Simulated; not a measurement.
# VTl3K, r2SCANh: a self-consistent calculation at fixed positions

Program: an electronic-structure code (development build), plane waves with its own PAW datasets. The cell is a known structure type with other elements put in, at an estimated volume. It was generated, and needn't be a real material.

## Input

Lengths are in Å, energies in eV and positions fractional. Keys for the starting density, mixing and convergence are left out.

```yaml
crystal:
  lattice:
    - [4.83295, 0.0, 0.0]
    - [0.0, 4.83295, 0.0]
    - [0.0, 0.0, 4.83295]
  atoms:
    - { symbol: V, position: [0.5, 0.5, 0.5] }
    - { symbol: Tl, position: [0.5, 0.5, 0.0] }
    - { symbol: Tl, position: [0.0, 0.5, 0.5] }
    - { symbol: Tl, position: [0.5, 0.0, 0.5] }
    - { symbol: K, position: [0.0, 0.0, 0.0] }
kpoints:
  mp_grid: { grid: [2, 2, 2], shift: [0, 0, 0] }
magnetization:
  spin_polarized: false
scf:
  occupations: { method: fermi_dirac }
hamiltonian:
  pseudopotentials: { kind: paw }
  xc: r2scanh
basis:
  ecutwfc: 500
```

## Result

The hybrid ran on the mesh above. Its free energy and density were then corrected to a 4×4×4 mesh, by adding the change that an r2SCAN run showed between the two meshes.

- Free energy: -38828.0488 eV per cell, -7765.6098 eV per atom (its zero depends on the PAW datasets)
- Valence electrons: 61
- k-points at the start of the run: 4
- Spin: not polarised

Electrons near each atom are the smooth valence density's integral over a sphere (radii in Å: V 1.40, Tl 1.40, K 1.40). The spheres may overlap, only waves up to 11 Å⁻¹ are summed, and the values aren't ionic charges.

| Atom | Electrons |
|---|---|
| V 1 | 13.04 |
| Tl 2 | 11.64 |
| Tl 3 | 11.64 |
| Tl 4 | 11.64 |
| K 5 | 7.91 |

Long-wave Fourier components of the smooth valence density, as its integral over the cell times exp(-iG·r), in electrons:

| h k l | d, Å | Re | Im |
|---|---|---|---|
| 0 0 1 | 4.833 | -14.0 | 0.00 |
| 0 1 0 | 4.833 | -14.0 | 0.00 |
| 1 0 0 | 4.833 | -14.0 | 0.00 |
| 0 1 1 | 3.417 | 6.89 | 0.00 |
| 0 1 -1 | 3.417 | 6.89 | 0.00 |
| 1 0 1 | 3.417 | 6.89 | 0.00 |
| 1 0 -1 | 3.417 | 6.89 | 0.00 |
| 1 1 0 | 3.417 | 6.89 | 0.00 |
| 1 -1 0 | 3.417 | 6.89 | 0.00 |
| 1 1 1 | 2.790 | 15.9 | 0.00 |
| 1 1 -1 | 2.790 | 15.9 | 0.00 |
| 1 -1 1 | 2.790 | 15.9 | 0.00 |
| 1 -1 -1 | 2.790 | 15.9 | 0.00 |
| 0 0 2 | 2.417 | 26.5 | 0.00 |

This state isn't known to be the ground state.
